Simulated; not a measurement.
# GeCu2Se4Cd, r2SCAN: a self-consistent calculation at fixed positions

Program: an electronic-structure code (development build), plane waves with its own PAW datasets. The cell is disordered. It was generated, and needn't be a real material.

## Input

Lengths are in Å, energies in eV and positions fractional. Keys for the starting density, mixing and convergence are left out.

```yaml
crystal:
  lattice:
    - [5.93275, -0.427749, -0.935833]
    - [-0.674784, 5.839919, 0.364825]
    - [-0.673062, 0.154675, 5.957331]
  atoms:
    - { symbol: Ge, position: [0.185559, 0.732098, 0.906841] }
    - { symbol: Cu, position: [0.348065, 0.989722, 0.361878] }
    - { symbol: Cu, position: [0.872806, 0.614371, 0.313315] }
    - { symbol: Se, position: [0.904572, 0.162558, 0.154476] }
    - { symbol: Se, position: [0.714862, 0.302914, 0.680123] }
    - { symbol: Se, position: [0.336562, 0.487978, 0.357998] }
    - { symbol: Se, position: [0.362734, 0.307309, 0.924272] }
    - { symbol: Cd, position: [0.671946, 0.782252, 0.80066] }
kpoints:
  mp_grid: { grid: [3, 3, 3], shift: [0.0, 0.5, 0.0] }
magnetization:
  spin_polarized: false
scf:
  occupations: { method: fermi_dirac }
  lower_state_search: "off"
hamiltonian:
  pseudopotentials: { kind: paw }
  xc: r2scan
basis:
  ecutwfc: 500
```

## Result

- Free energy: -47741.2310 eV per cell, -5967.6539 eV per atom (its zero depends on the PAW datasets)
- Energy extrapolated to zero smearing: -47741.1605 eV per cell
- Valence electrons: 136
- k-points at the start of the run: 14
- Spin: not polarised

Electrons near each atom are the smooth valence density's integral over a sphere (radii in Å: Ge 1.40, Cu 1.40, Se 1.40, Cd 1.40). The spheres may overlap, only waves up to 11 Å⁻¹ are summed, and the values aren't ionic charges.

| Atom | Electrons |
|---|---|
| Ge 1 | 12.40 |
| Cu 2 | 17.96 |
| Cu 3 | 17.93 |
| Se 4 | 14.71 |
| Se 5 | 14.71 |
| Se 6 | 14.73 |
| Se 7 | 14.69 |
| Cd 8 | 18.57 |

Long-wave Fourier components of the smooth valence density, as its integral over the cell times exp(-iG·r), in electrons:

| h k l | d, Å | Re | Im |
|---|---|---|---|
| 0 0 1 | 5.772 | 3.45 | -9.33 |
| 0 1 0 | 5.772 | -9.89 | 2.22 |
| 1 0 0 | 5.715 | -9.27 | 1.43 |
| 1 0 -1 | 4.700 | 24.3 | 15.5 |
| 1 -1 0 | 4.467 | -1.53 | -9.79 |
| 0 1 1 | 4.190 | 0.22 | -2.02 |
| 1 -1 -1 | 4.026 | 18.0 | 9.70 |
| 0 1 -1 | 3.981 | 7.07 | -1.58 |
| 1 1 0 | 3.749 | -6.31 | 1.48 |
| 1 0 1 | 3.627 | -8.86 | -19.7 |
| 1 1 -1 | 3.354 | 16.1 | 5.36 |
| 1 -1 1 | 3.185 | 4.98 | 17.7 |
| 1 1 1 | 2.969 | -2.04 | 18.4 |
| 1 0 -2 | 2.888 | -37.9 | -10.8 |

This state isn't known to be the ground state.
